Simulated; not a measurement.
# O6Hg2Sb2, r2SCAN: a self-consistent calculation at fixed positions

Program: an electronic-structure code (development build), plane waves with its own PAW datasets. The cell is a known structure type with other elements put in, then strained and with its atoms displaced. It was generated, and needn't be a real material.

## Input

Lengths are in Å, energies in eV and positions fractional. Keys for the starting density, mixing and convergence are left out.

```yaml
crystal:
  lattice:
    - [2.85652, 4.971523, 0.0008]
    - [-2.815113, 4.947616, -0.008678]
    - [-2.819812, 1.636865, 5.45314]
  atoms:
    - { symbol: O, position: [0.377754, 0.803458, 0.304124] }
    - { symbol: O, position: [0.842432, 0.115796, 0.279412] }
    - { symbol: O, position: [0.021916, 0.525304, 0.300183] }
    - { symbol: O, position: [0.531756, 0.292935, 0.693243] }
    - { symbol: O, position: [0.160107, 0.852479, 0.667086] }
    - { symbol: O, position: [0.933505, 0.512529, 0.678223] }
    - { symbol: Hg, position: [0.35649, 0.329397, 0.040179] }
    - { symbol: Hg, position: [0.669895, 0.683726, 0.929075] }
    - { symbol: Sb, position: [0.188481, 0.648197, 0.47864] }
    - { symbol: Sb, position: [0.872375, 0.338927, 0.52231] }
kpoints:
  mp_grid: { grid: [4, 4, 4], shift: [0.0, 0.0, 0.5] }
magnetization:
  spin_polarized: false
scf:
  occupations: { method: methfessel_paxton, width: 0.1184 }
  lower_state_search: "off"
hamiltonian:
  pseudopotentials: { kind: paw }
  xc: r2scan
basis:
  ecutwfc: 500
```

## Result

- Free energy: -44055.7854 eV per cell, -4405.5785 eV per atom (its zero depends on the PAW datasets)
- Energy extrapolated to zero smearing: -44055.7863 eV per cell
- Valence electrons: 106
- k-points at the start of the run: 32
- Spin: not polarised

Electrons near each atom are the smooth valence density's integral over a sphere (radii in Å: O 0.95, Hg 1.40, Sb 1.40). The spheres may overlap, only waves up to 11 Å⁻¹ are summed, and the values aren't ionic charges.

| Atom | Electrons |
|---|---|
| O 1 | 5.74 |
| O 2 | 5.58 |
| O 3 | 5.82 |
| O 4 | 5.75 |
| O 5 | 5.73 |
| O 6 | 5.82 |
| Hg 7 | 18.33 |
| Hg 8 | 18.41 |
| Sb 9 | 14.28 |
| Sb 10 | 13.68 |

Long-wave Fourier components of the smooth valence density, as its integral over the cell times exp(-iG·r), in electrons:

| h k l | d, Å | Re | Im |
|---|---|---|---|
| 0 0 1 | 5.459 | -3.89 | 2.11 |
| 1 1 0 | 4.749 | -2.37 | 1.28 |
| 1 0 0 | 4.734 | 1.25 | -2.09 |
| 0 1 1 | 4.695 | -3.72 | -6.54 |
| 1 1 1 | 4.239 | -16.5 | 1.11 |
| 1 0 -1 | 4.227 | -19.9 | 6.89 |
| 0 1 0 | 4.215 | -28.7 | 2.02 |
| 1 1 -1 | 3.160 | -26.0 | 5.85 |
| 1 0 1 | 3.156 | -33.8 | 1.29 |
| 0 1 2 | 3.138 | -37.1 | -2.37 |
| 2 1 0 | 2.867 | 28.4 | -13.2 |
| 1 2 1 | 2.846 | 26.3 | -5.99 |
| 1 -1 -1 | 2.836 | 28.8 | -7.80 |
| 1 1 2 | 2.731 | 5.17 | -2.48 |

This state isn't known to be the ground state.
